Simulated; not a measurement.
# Hg4Br4S3Cu4, r2SCAN: a self-consistent calculation at fixed positions

Program: an electronic-structure code (development build), plane waves with its own PAW datasets. The cell is a crystal's, with a point defect. It was generated, and needn't be a real material.

## Input

Lengths are in Å, energies in eV and positions fractional. Keys for the starting density, mixing and convergence are left out.

```yaml
crystal:
  lattice:
    - [10.130435, -0.00206, -0.007771]
    - [-0.00189, 9.269945, -0.005242]
    - [-0.003213, -0.002362, 4.177067]
  atoms:
    - { symbol: Hg, position: [0.242846, 0.227403, 0.503606] }
    - { symbol: Hg, position: [0.754519, 0.771886, 0.510587] }
    - { symbol: Br, position: [0.237223, 0.985303, 0.010655] }
    - { symbol: Br, position: [0.748063, 0.027777, 0.963726] }
    - { symbol: Hg, position: [0.494932, 0.496347, 0.466117] }
    - { symbol: Hg, position: [0.006822, 0.487367, 0.503861] }
    - { symbol: S, position: [0.481369, 0.241464, 0.480284] }
    - { symbol: S, position: [0.510293, 0.757186, 0.530191] }
    - { symbol: S, position: [0.993025, 0.753904, 0.475639] }
    - { symbol: Br, position: [0.244661, 0.516562, 0.980244] }
    - { symbol: Br, position: [0.773241, 0.462015, 0.980959] }
    - { symbol: Cu, position: [0.564634, 0.196884, 0.993071] }
    - { symbol: Cu, position: [0.41609, 0.779973, 0.005113] }
    - { symbol: Cu, position: [0.080923, 0.790978, 0.007112] }
    - { symbol: Cu, position: [0.933826, 0.210204, 0.027524] }
kpoints:
  mp_grid: { grid: [2, 2, 4], shift: [0.0, 0.5, 0.0] }
magnetization:
  spin_polarized: false
scf:
  occupations: { method: fermi_dirac }
  lower_state_search: "off"
hamiltonian:
  pseudopotentials: { kind: paw }
  xc: r2scan
total_charge: -2
basis:
  ecutwfc: 500
```

## Result

- Free energy: -95712.3450 eV per cell, -6380.8230 eV per atom (its zero depends on the PAW datasets)
- Energy extrapolated to zero smearing: -95712.2571 eV per cell
- Valence electrons: 204
- k-points at the start of the run: 8
- Spin: not polarised

Electrons near each atom are the smooth valence density's integral over a sphere (radii in Å: Hg 1.40, Br 1.40, S 1.32, Cu 1.40). The spheres may overlap, only waves up to 11 Å⁻¹ are summed, and the values aren't ionic charges.

| Atom | Electrons |
|---|---|
| Hg 1 | 18.68 |
| Hg 2 | 18.64 |
| Br 3 | 6.19 |
| Br 4 | 6.17 |
| Hg 5 | 18.64 |
| Hg 6 | 18.61 |
| S 7 | 5.56 |
| S 8 | 5.47 |
| S 9 | 5.52 |
| Br 10 | 6.11 |
| Br 11 | 6.10 |
| Cu 12 | 18.55 |
| Cu 13 | 18.45 |
| Cu 14 | 18.58 |
| Cu 15 | 18.00 |

Long-wave Fourier components of the smooth valence density, as its integral over the cell times exp(-iG·r), in electrons:

| h k l | d, Å | Re | Im |
|---|---|---|---|
| 1 0 0 | 10.130 | -2.30 | -5.13 |
| 0 1 0 | 9.270 | -13.1 | 2.75 |
| 1 -1 0 | 6.840 | 1.30 | -1.72 |
| 1 1 0 | 6.838 | -3.55 | 4.78 |
| 2 0 0 | 5.065 | 33.6 | 0.56 |
| 0 2 0 | 4.635 | -51.4 | -0.11 |
| 2 -1 0 | 4.446 | -24.3 | -1.87 |
| 2 1 0 | 4.444 | -26.4 | -4.93 |
| 1 -2 0 | 4.215 | -1.93 | -4.37 |
| 1 2 0 | 4.214 | 8.14 | 8.41 |
| 0 0 1 | 4.177 | 9.62 | -3.45 |
| 1 0 -1 | 3.864 | 4.52 | -1.45 |
| 1 0 1 | 3.860 | 1.06 | -2.62 |
| 0 1 -1 | 3.810 | 42.4 | -3.68 |

This state isn't known to be the ground state.
